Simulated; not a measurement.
# Co2B2Ho, PBE: a self-consistent calculation at fixed positions

Program: an electronic-structure code (development build), plane waves with its own PAW datasets. The cell matches entry 1510996 of the Crystallography Open Database, at 1.018 times its volume per atom.

## Input

Lengths are in Å, energies in eV and positions fractional. Keys for the starting density, mixing and convergence are left out.

```yaml
crystal:
  lattice:
    - [0.0, 3.573191, 0.0]
    - [3.573191, 0.0, 0.0]
    - [1.786595, 1.786595, -4.653488]
  atoms:
    - { symbol: Co, position: [0.75, 0.25, 0.5] }
    - { symbol: Co, position: [0.25, 0.75, 0.5] }
    - { symbol: B, position: [0.375, 0.375, 0.25] }
    - { symbol: B, position: [0.625, 0.625, 0.75] }
    - { symbol: Ho, position: [0.0, 0.0, 0.0] }
kpoints:
  mp_grid: { grid: [5, 5, 4], shift: [0.5, 0.5, 0.0] }
magnetization:
  spin_polarized: false
scf:
  occupations: { method: fermi_dirac }
  lower_state_search: "off"
hamiltonian:
  pseudopotentials: { kind: paw }
  xc: pbe
basis:
  ecutwfc: 420
```

## Result

- Free energy: -21883.1961 eV per cell, -4376.6392 eV per atom (its zero depends on the PAW datasets)
- Energy extrapolated to zero smearing: -21882.8349 eV per cell
- Valence electrons: 61
- k-points at the start of the run: 33
- Spin: not polarised

Electrons near each atom are the smooth valence density's integral over a sphere (radii in Å: Co 1.39, B 1.15, Ho 1.40). The spheres may overlap, only waves up to 11 Å⁻¹ are summed, and the values aren't ionic charges.

| Atom | Electrons |
|---|---|
| Co 1 | 17.17 |
| Co 2 | 17.17 |
| B 3 | 2.81 |
| B 4 | 2.81 |
| Ho 5 | 19.04 |

Long-wave Fourier components of the smooth valence density, as its integral over the cell times exp(-iG·r), in electrons:

| h k l | d, Å | Re | Im |
|---|---|---|---|
| 0 0 1 | 4.654 | -12.7 | 0.00 |
| 0 1 1 | 3.336 | 12.3 | 0.00 |
| 1 0 1 | 3.336 | 12.3 | 0.00 |
| 0 1 0 | 3.336 | 12.3 | 0.00 |
| 1 0 0 | 3.336 | 12.3 | 0.00 |
| 1 1 1 | 2.527 | -8.95 | 0.00 |
| 1 -1 0 | 2.527 | -8.95 | 0.00 |
| 0 1 2 | 2.343 | 12.3 | 0.00 |
| 0 1 -1 | 2.343 | 12.3 | 0.00 |
| 1 0 2 | 2.343 | 12.3 | 0.00 |
| 1 0 -1 | 2.343 | 12.3 | 0.00 |
| 0 0 2 | 2.327 | 30.8 | 0.00 |
| 1 1 2 | 2.220 | 31.2 | 0.00 |
| 1 1 0 | 2.220 | 31.2 | 0.00 |

This state isn't known to be the ground state.
